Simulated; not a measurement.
# Sc4O8Cu4, PBE +U: a self-consistent calculation at fixed positions

Program: an electronic-structure code (development build), plane waves with its own PAW datasets. The cell matches entry 1531592 of the Crystallography Open Database, at 0.995 times its volume per atom.

## Input

Lengths are in Å, energies in eV and positions fractional. Keys for the starting density, mixing and convergence are left out.

```yaml
crystal:
  lattice:
    - [1.6153137, 2.79780418, 0.0]
    - [4.84594109, -2.79780418, 0.0]
    - [0.0, 0.0, 11.34677394]
  atoms:
    - { symbol: Sc, position: [0.0, 0.0, 0.0] }
    - { symbol: Sc, position: [0.5, 0.5, 0.0] }
    - { symbol: Sc, position: [0.0, 0.0, 0.5] }
    - { symbol: Sc, position: [0.5, 0.5, 0.5] }
    - { symbol: O, position: [0.0, 0.3333, 0.0894] }
    - { symbol: O, position: [0.5, 0.8333, 0.0894] }
    - { symbol: O, position: [0.49995, 0.16665, 0.5894] }
    - { symbol: O, position: [0.99995, 0.66665, 0.5894] }
    - { symbol: O, position: [0.0, 0.3333, 0.4106] }
    - { symbol: O, position: [0.5, 0.8333, 0.4106] }
    - { symbol: O, position: [5.0e-05, 0.66665, 0.9106] }
    - { symbol: O, position: [0.50005, 0.16665, 0.9106] }
    - { symbol: Cu, position: [0.0, 0.3333, 0.25] }
    - { symbol: Cu, position: [0.5, 0.8333, 0.25] }
    - { symbol: Cu, position: [0.49995, 0.16665, 0.75] }
    - { symbol: Cu, position: [0.99995, 0.66665, 0.75] }
kpoints:
  mp_grid: { grid: [6, 3, 2], shift: [0.5, 0.0, 0.5] }
magnetization:
  spin_polarized: true
scf:
  occupations: { method: fermi_dirac }
hamiltonian:
  pseudopotentials: { kind: paw }
  xc: pbe
  hubbard:
    projectors: all-electron-ortho-atomic
    sites: [{ species: Cu, l: d, u_eff: 5.01 }]
basis:
  ecutwfc: 420
```

## Result

- Free energy: -39598.8201 eV per cell, -2474.9263 eV per atom (its zero depends on the PAW datasets)
- Energy extrapolated to zero smearing: -39598.8201 eV per cell
- Valence electrons: 168
- k-points at the start of the run: 18
- Spin: collinear, with every site's spin moment under 0.01 μB

Electrons near each atom are the smooth valence density's integral over a sphere (radii in Å: Sc 1.40, O 0.95, Cu 1.40). The spheres may overlap, only waves up to 11 Å⁻¹ are summed, and the values aren't ionic charges.

| Atom | Electrons |
|---|---|
| Sc 1 | 9.94 |
| Sc 2 | 9.94 |
| Sc 3 | 9.94 |
| Sc 4 | 9.94 |
| O 5 | 5.77 |
| O 6 | 5.77 |
| O 7 | 5.77 |
| O 8 | 5.77 |
| O 9 | 5.77 |
| O 10 | 5.77 |
| O 11 | 5.77 |
| O 12 | 5.77 |
| Cu 13 | 19.10 |
| Cu 14 | 19.10 |
| Cu 15 | 19.10 |
| Cu 16 | 19.10 |

Long-wave Fourier components of the smooth valence density, as its integral over the cell times exp(-iG·r), in electrons:

| h k l | d, Å | Re | Im |
|---|---|---|---|
| 0 0 2 | 5.673 | -14.3 | 0.00 |
| 0 0 4 | 2.837 | 59.5 | 0.00 |
| 1 1 0 | 2.798 | -21.8 | -0.01 |
| 0 2 0 | 2.798 | -21.8 | -0.01 |
| 1 -1 0 | 2.798 | -21.8 | 0.00 |
| 1 1 1 | 2.716 | -63.6 | -0.02 |
| 1 1 -1 | 2.716 | 63.6 | 0.02 |
| 0 2 1 | 2.716 | 63.6 | 0.02 |
| 0 2 -1 | 2.716 | -63.6 | -0.02 |
| 1 -1 1 | 2.716 | 63.6 | 0.00 |
| 1 -1 -1 | 2.716 | -63.6 | 0.00 |
| 1 1 2 | 2.509 | 41.2 | 0.01 |
| 1 1 -2 | 2.509 | 41.2 | 0.00 |
| 0 2 2 | 2.509 | 41.2 | 0.01 |

This state isn't known to be the ground state.
